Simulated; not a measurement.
# EuB6, PBE: a self-consistent calculation at fixed positions

Program: an electronic-structure code (development build), plane waves with its own PAW datasets. The cell is strained, with displaced atoms. It was generated, and needn't be a real material.

## Input

Lengths are in Å, energies in eV and positions fractional. Keys for the starting density, mixing and convergence are left out.

```yaml
crystal:
  lattice:
    - [4.191025, 0.004638, 0.0061]
    - [0.004638, 4.131227, 0.008692]
    - [0.0061, 0.008692, 4.171733]
  atoms:
    - { symbol: Eu, position: [0.992362, 0.000155, 0.993335] }
    - { symbol: B, position: [0.207298, 0.506208, 0.497815] }
    - { symbol: B, position: [0.49254, 0.214838, 0.502055] }
    - { symbol: B, position: [0.800588, 0.502988, 0.512629] }
    - { symbol: B, position: [0.512197, 0.785164, 0.510932] }
    - { symbol: B, position: [0.485095, 0.492073, 0.187016] }
    - { symbol: B, position: [0.506737, 0.493945, 0.79114] }
kpoints:
  mp_grid: { grid: [4, 4, 4], shift: [0.0, 0.0, 0.5] }
magnetization:
  spin_polarized: false
scf:
  occupations: { method: fermi_dirac }
  lower_state_search: "off"
hamiltonian:
  pseudopotentials: { kind: paw }
  xc: pbe
basis:
  ecutwfc: 420
```

## Result

- Free energy: -9698.3743 eV per cell, -1385.4820 eV per atom (its zero depends on the PAW datasets)
- Energy extrapolated to zero smearing: -9697.9528 eV per cell
- Valence electrons: 35
- k-points at the start of the run: 32
- Spin: not polarised

Electrons near each atom are the smooth valence density's integral over a sphere (radii in Å: Eu 1.40, B 1.15). The spheres may overlap, only waves up to 11 Å⁻¹ are summed, and the values aren't ionic charges.

| Atom | Electrons |
|---|---|
| Eu 1 | 14.68 |
| B 2 | 3.62 |
| B 3 | 3.61 |
| B 4 | 3.56 |
| B 5 | 3.60 |
| B 6 | 3.46 |
| B 7 | 3.78 |

Long-wave Fourier components of the smooth valence density, as the integral over the cell of the density times exp(-iG·r), in electrons:

| h k l | d, Å | Re | Im |
|---|---|---|---|
| 1 0 0 | 4.191 | 5.15 | 0.52 |
| 0 0 1 | 4.172 | 5.27 | 0.93 |
| 0 1 0 | 4.131 | 4.88 | -0.07 |
| 1 0 1 | 2.961 | 10.2 | 0.62 |
| 1 0 -1 | 2.952 | 10.9 | 0.19 |
| 1 1 0 | 2.945 | 10.7 | 0.72 |
| 0 1 1 | 2.942 | 10.6 | 0.10 |
| 1 -1 0 | 2.939 | 10.9 | 0.42 |
| 0 1 -1 | 2.929 | 10.7 | -0.38 |
| 1 1 1 | 2.412 | 9.69 | 0.72 |
| 1 -1 -1 | 2.404 | 9.02 | 0.00 |
| 1 -1 1 | 2.401 | 9.28 | 0.72 |
| 1 1 -1 | 2.400 | 9.08 | 0.00 |
| 2 0 0 | 2.095 | 7.83 | 0.69 |

This state isn't known to be the ground state. Spin polarisation was switched off, and a magnetic state may lie much lower.
